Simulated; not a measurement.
# Tm3In, r2SCAN with spin-orbit coupling: a self-consistent calculation at fixed positions

Program: an electronic-structure code (development build), plane waves with its own PAW datasets. The cell is a known structure type with other elements put in, at an estimated volume. It was generated, and needn't be a real material.

## Input

Lengths are in Å, energies in eV and positions fractional. Keys for the starting density, mixing and convergence are left out.

```yaml
crystal:
  lattice:
    - [4.783333, 0.0, 0.0]
    - [0.0, 4.783333, 0.0]
    - [0.0, 0.0, 4.783333]
  atoms:
    - { symbol: Tm, position: [0.0, 0.5, 0.5], spin: 2, spin_axis: [1.0, 0.0, 0.0] }
    - { symbol: Tm, position: [0.5, 0.0, 0.5], spin: 2, spin_axis: [1.0, 0.0, 0.0] }
    - { symbol: Tm, position: [0.5, 0.5, 0.0], spin: 2, spin_axis: [1.0, 0.0, 0.0] }
    - { symbol: In, position: [0.0, 0.0, 0.0] }
kpoints:
  mp_grid: { grid: [4, 4, 4], shift: [0.0, 0.0, 0.0] }
magnetization:
  noncollinear: true
  spin_orbit: true
scf:
  occupations: { method: fermi_dirac, width: 0.0736 }
hamiltonian:
  pseudopotentials: { kind: paw_fr }
  xc: r2scan
basis:
  ecutwfc: 500
```

## Result

- Free energy: -44303.4405 eV per cell, -11075.8601 eV per atom (its zero depends on the PAW datasets)
- Energy extrapolated to zero smearing: -44303.3485 eV per cell
- Valence electrons: 82
- k-points at the start of the run: 18
- Spin: spinor wavefunctions
- Total spin moment of the cell: about (4.2, 0.0, 0.0) μB

Electrons near each atom are the smooth valence density's integral over a sphere (radii in Å: Tm 1.40, In 1.40). The spheres may overlap, only waves up to 11 Å⁻¹ are summed, and the values aren't ionic charges. The spin moments are the program's own, under a smooth weight round each atom that overlaps its neighbours', so an atom can show some of a neighbour's spin and they needn't add up to the total.

| Atom | Electrons | Spin moment (x, y, z), μB |
|---|---|---|
| Tm 1 | 20.82 | 1.37, 0.00, 0.00 |
| Tm 2 | 20.82 | 1.38, 0.00, 0.00 |
| Tm 3 | 20.82 | 1.38, 0.00, 0.00 |
| In 4 | 11.52 | 0.00, 0.00, 0.00 |

Long-wave Fourier components of the smooth valence density, as its integral over the cell times exp(-iG·r), in electrons:

| h k l | d, Å | Re | Im |
|---|---|---|---|
| 0 0 1 | 4.783 | -8.93 | 0.00 |
| 0 1 0 | 4.783 | -8.93 | 0.00 |
| 1 0 0 | 4.783 | -8.92 | 0.00 |
| 0 1 1 | 3.382 | -8.24 | 0.00 |
| 0 1 -1 | 3.382 | -8.24 | 0.00 |
| 1 0 1 | 3.382 | -8.24 | 0.00 |
| 1 0 -1 | 3.382 | -8.24 | 0.00 |
| 1 1 0 | 3.382 | -8.24 | 0.00 |
| 1 -1 0 | 3.382 | -8.24 | 0.00 |
| 1 1 1 | 2.762 | 51.6 | 0.00 |
| 1 1 -1 | 2.762 | 51.6 | 0.00 |
| 1 -1 1 | 2.762 | 51.6 | 0.00 |
| 1 -1 -1 | 2.762 | 51.6 | 0.00 |
| 0 0 2 | 2.392 | 46.7 | 0.00 |

This state isn't known to be the ground state. An open f shell has many self-consistent states, and a run often ends in a higher one.
